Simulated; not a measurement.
# Ba12V4O4, PBE +U: a self-consistent calculation at fixed positions

Program: an electronic-structure code (development build), plane waves with its own PAW datasets. The cell is a known structure type with other elements put in, at an estimated volume. It was generated, and needn't be a real material.

## Input

Lengths are in Å, energies in eV and positions fractional. Keys for the starting density, mixing and convergence are left out.

```yaml
crystal:
  lattice:
    - [3.76521211, 11.29563633, -5.32505776]
    - [7.53042422, 0.0, 0.0]
    - [-3.76521211, 3.76521211, 5.32505776]
  atoms:
    - { symbol: Ba, position: [0.375, 0.22778, 0.875] }
    - { symbol: Ba, position: [0.875, 0.22778, 0.375] }
    - { symbol: Ba, position: [0.125, 0.77222, 0.625] }
    - { symbol: Ba, position: [0.625, 0.77222, 0.125] }
    - { symbol: Ba, position: [0.119335, 0.26133, 0.141995] }
    - { symbol: Ba, position: [0.619335, 0.26133, 0.641995] }
    - { symbol: Ba, position: [0.130665, 0.73867, 0.108005] }
    - { symbol: Ba, position: [0.630665, 0.73867, 0.608005] }
    - { symbol: Ba, position: [0.380665, 0.73867, 0.358005] }
    - { symbol: Ba, position: [0.880665, 0.73867, 0.858005] }
    - { symbol: Ba, position: [0.369335, 0.26133, 0.391995] }
    - { symbol: Ba, position: [0.869335, 0.26133, 0.891995] }
    - { symbol: V, position: [0.375, 0.7501, 0.875] }
    - { symbol: V, position: [0.875, 0.7501, 0.375] }
    - { symbol: V, position: [0.125, 0.2499, 0.625] }
    - { symbol: V, position: [0.625, 0.2499, 0.125] }
    - { symbol: O, position: [0.0, 0.0, 0.0] }
    - { symbol: O, position: [0.5, 0.0, 0.5] }
    - { symbol: O, position: [0.25, 0.5, 0.25] }
    - { symbol: O, position: [0.75, 0.5, 0.75] }
kpoints:
  mp_grid: { grid: [2, 3, 3], shift: [0.5, 0.5, 0.0] }
magnetization:
  spin_polarized: true
scf:
  occupations: { method: fermi_dirac }
hamiltonian:
  pseudopotentials: { kind: paw }
  xc: pbe
  hubbard:
    projectors: all-electron-ortho-atomic
    sites: [{ species: V, l: d, u_eff: 2.92 }]
basis:
  ecutwfc: 420
```

## Result

- Free energy: -85310.4467 eV per cell, -4265.5223 eV per atom (its zero depends on the PAW datasets)
- Energy extrapolated to zero smearing: -85310.2442 eV per cell
- Valence electrons: 196
- k-points at the start of the run: 9 (the crystal's symmetry wasn't imposed)
- Spin: collinear
- Total spin moment of the cell: about 0.0 μB

Electrons near each atom are the smooth valence density's integral over a sphere (radii in Å: Ba 1.40, V 1.40, O 0.95). The spheres may overlap, only waves up to 11 Å⁻¹ are summed, and the values aren't ionic charges. The spin moments are the program's own, from other spheres that don't overlap.

| Atom | Electrons | Spin moment, μB |
|---|---|---|
| Ba 1 | 7.44 | -0.04 |
| Ba 2 | 7.44 | 0.04 |
| Ba 3 | 7.44 | -0.04 |
| Ba 4 | 7.44 | 0.04 |
| Ba 5 | 7.43 | -0.04 |
| Ba 6 | 7.43 | 0.04 |
| Ba 7 | 7.44 | -0.04 |
| Ba 8 | 7.44 | 0.04 |
| Ba 9 | 7.43 | -0.04 |
| Ba 10 | 7.43 | 0.04 |
| Ba 11 | 7.44 | -0.04 |
| Ba 12 | 7.44 | 0.04 |
| V 13 | 11.80 | -3.83 |
| V 14 | 11.80 | 3.83 |
| V 15 | 11.80 | -3.83 |
| V 16 | 11.80 | 3.83 |
| O 17 | 5.63 | 0.00 |
| O 18 | 5.63 | 0.00 |
| O 19 | 5.63 | 0.00 |
| O 20 | 5.63 | 0.00 |

Long-wave Fourier components of the smooth valence density, as its integral over the cell times exp(-iG·r), in electrons:

| h k l | d, Å | Re | Im |
|---|---|---|---|
| 2 0 0 | 6.149 | 0.06 | 0.00 |
| 0 1 0 | 6.149 | -0.08 | 0.00 |
| 1 1 -1 | 6.149 | 0.04 | 0.00 |
| 1 0 -1 | 5.325 | 4.13 | 0.00 |
| 1 -1 1 | 5.325 | 4.41 | 0.00 |
| 2 1 0 | 5.325 | 4.39 | 0.00 |
| 3 1 -1 | 3.765 | 40.0 | 0.00 |
| 1 1 1 | 3.765 | 40.2 | 0.00 |
| 2 -1 0 | 3.765 | 40.0 | 0.00 |
| 0 1 -2 | 3.765 | 40.1 | 0.00 |
| 3 0 1 | 3.765 | 39.8 | 0.00 |
| 1 2 -1 | 3.765 | 39.2 | 0.00 |
| 3 0 -1 | 3.211 | -0.04 | 0.00 |
| 0 0 2 | 3.211 | 0.10 | 0.00 |

This state isn't known to be the ground state.
